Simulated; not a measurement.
# Co2As2, r2SCAN +U: a self-consistent calculation at fixed positions

Program: an electronic-structure code (development build), plane waves with its own PAW datasets. The cell is a known structure type with other elements put in, at an estimated volume. It was generated, and needn't be a real material.

## Input

Lengths are in Å, energies in eV and positions fractional. Keys for the starting density, mixing and convergence are left out.

```yaml
crystal:
  lattice:
    - [5.02344542, 2.51172271, 2.51172271]
    - [2.51172271, 5.02344542, 2.51172271]
    - [2.51172271, 2.51172271, 5.02344542]
  atoms:
    - { symbol: Co, position: [0.0, 0.0, 0.0], spin: 4.0 }
    - { symbol: Co, position: [0.5, 0.5, 0.5], spin: 4.0 }
    - { symbol: As, position: [0.25, 0.25, 0.25] }
    - { symbol: As, position: [0.75, 0.75, 0.75] }
kpoints:
  mp_grid: { grid: [6, 6, 6], shift: [0.5, 0.5, 0.5] }
magnetization:
  spin_polarized: true
scf:
  occupations: { method: gaussian, width: 0.0105 }
hamiltonian:
  pseudopotentials: { kind: paw }
  xc: r2scan
  hubbard:
    projectors: all-electron-ortho-atomic
    sites: [{ species: Co, l: d, u_eff: 1.71 }]
basis:
  ecutwfc: 500
```

## Result

- Free energy: -19989.6417 eV per cell, -4997.4104 eV per atom (its zero depends on the PAW datasets)
- Energy extrapolated to zero smearing: -19989.6417 eV per cell
- Valence electrons: 64
- k-points at the start of the run: 108 (the crystal's symmetry wasn't imposed)
- Spin: collinear
- Total spin moment of the cell: about 4.1 μB

Electrons near each atom are the smooth valence density's integral over a sphere (radii in Å: Co 1.39, As 1.40). The spheres may overlap, only waves up to 11 Å⁻¹ are summed, and the values aren't ionic charges. The spin moments are the program's own, from other spheres that don't overlap.

| Atom | Electrons | Spin moment, μB |
|---|---|---|
| Co 1 | 16.51 | 2.13 |
| Co 2 | 16.51 | 2.13 |
| As 3 | 14.27 | -0.09 |
| As 4 | 14.27 | -0.09 |

Long-wave Fourier components of the smooth valence density, as the integral over the cell of the density times exp(-iG·r), in electrons:

| h k l | d, Å | Re | Im |
|---|---|---|---|
| 0 1 1 | 2.900 | 4.99 | 0.00 |
| 1 0 1 | 2.900 | 4.91 | 0.00 |
| 1 1 0 | 2.900 | 4.91 | 0.00 |
| 2 2 2 | 2.900 | 4.93 | 0.00 |
| 1 1 2 | 2.512 | 40.2 | 0.00 |
| 1 2 1 | 2.512 | 40.2 | 0.00 |
| 2 1 1 | 2.512 | 40.2 | 0.00 |
| 0 1 -1 | 1.776 | 29.6 | 0.00 |
| 1 0 -1 | 1.776 | 29.8 | 0.00 |
| 1 -1 0 | 1.776 | 29.8 | 0.00 |
| 2 3 3 | 1.776 | 29.8 | 0.00 |
| 3 2 3 | 1.776 | 29.6 | 0.00 |
| 3 3 2 | 1.776 | 29.6 | 0.00 |
| 0 0 2 | 1.515 | 4.21 | 0.00 |

A later search on this cell and these settings reached a state 11 meV per atom lower, so the state above isn't the ground state.
